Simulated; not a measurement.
# W2O2Cl8, PBE: a self-consistent calculation at fixed positions

Program: an electronic-structure code (development build), plane waves with its own PAW datasets. The cell is a slab in vacuum. It was generated, and needn't be a real material.

## Input

Lengths are in Å, energies in eV and positions fractional. Keys for the starting density, mixing and convergence are left out.

```yaml
crystal:
  lattice:
    - [3.941311, 0.0, 0.0]
    - [2.098217, 6.012249, 0.0]
    - [0.0, 0.0, 23.475583]
  atoms:
    - { symbol: W, position: [0.607285, 0.962745, 0.23437] }
    - { symbol: W, position: [0.159295, 0.909327, 0.495391] }
    - { symbol: O, position: [0.160738, 0.952105, 0.235991] }
    - { symbol: O, position: [0.714033, 0.914271, 0.490076] }
    - { symbol: Cl, position: [0.226832, 0.796053, 0.060649] }
    - { symbol: Cl, position: [0.823668, 0.758267, 0.321751] }
    - { symbol: Cl, position: [0.82054, 0.642454, 0.184162] }
    - { symbol: Cl, position: [0.37444, 0.591972, 0.442484] }
    - { symbol: Cl, position: [0.577274, 0.148881, 0.15063] }
    - { symbol: Cl, position: [0.137668, 0.110723, 0.407701] }
    - { symbol: Cl, position: [0.971734, 0.32369, 0.021274] }
    - { symbol: Cl, position: [0.550254, 0.251427, 0.282639] }
kpoints:
  mp_grid: { grid: [5, 3, 1], shift: [0.5, 0.0, 0.0] }
magnetization:
  spin_polarized: false
scf:
  occupations: { method: fermi_dirac }
  lower_state_search: "off"
hamiltonian:
  pseudopotentials: { kind: paw }
  xc: pbe
basis:
  ecutwfc: 420
```

## Result

- Free energy: -30541.7036 eV per cell, -2545.1420 eV per atom (its zero depends on the PAW datasets)
- Energy extrapolated to zero smearing: -30541.4817 eV per cell
- Valence electrons: 96
- k-points at the start of the run: 8
- Spin: not polarised

Electrons near each atom are the smooth valence density's integral over a sphere (radii in Å: W 1.40, O 0.95, Cl 1.28). The spheres may overlap, only waves up to 11 Å⁻¹ are summed, and the values aren't ionic charges.

| Atom | Electrons |
|---|---|
| W 1 | 13.07 |
| W 2 | 12.74 |
| O 3 | 5.75 |
| O 4 | 5.76 |
| Cl 5 | 5.84 |
| Cl 6 | 6.20 |
| Cl 7 | 6.24 |
| Cl 8 | 6.19 |
| Cl 9 | 6.21 |
| Cl 10 | 6.12 |
| Cl 11 | 5.84 |
| Cl 12 | 6.39 |

Long-wave Fourier components of the smooth valence density, as the integral over the cell of the density times exp(-iG·r), in electrons:

| h k l | d, Å | Re | Im |
|---|---|---|---|
| 0 0 1 | 23.476 | -14.3 | -55.2 |
| 0 0 2 | 11.738 | 2.34 | -1.10 |
| 0 0 3 | 7.825 | -18.6 | 1.75 |
| 0 1 0 | 6.012 | 29.6 | 13.2 |
| 0 0 4 | 5.869 | 31.8 | 9.76 |
| 0 1 1 | 5.824 | -7.43 | -28.1 |
| 0 1 -1 | 5.824 | -17.6 | 6.78 |
| 0 1 2 | 5.351 | -3.10 | 2.82 |
| 0 1 -2 | 5.351 | -3.99 | 6.37 |
| 0 1 3 | 4.768 | -15.9 | -0.91 |
| 0 1 -3 | 4.768 | -15.5 | -21.4 |
| 0 0 5 | 4.695 | -3.28 | -23.2 |
| 0 1 4 | 4.200 | 17.6 | 12.6 |
| 0 1 -4 | 4.200 | 19.0 | 4.25 |

This state isn't known to be the ground state.
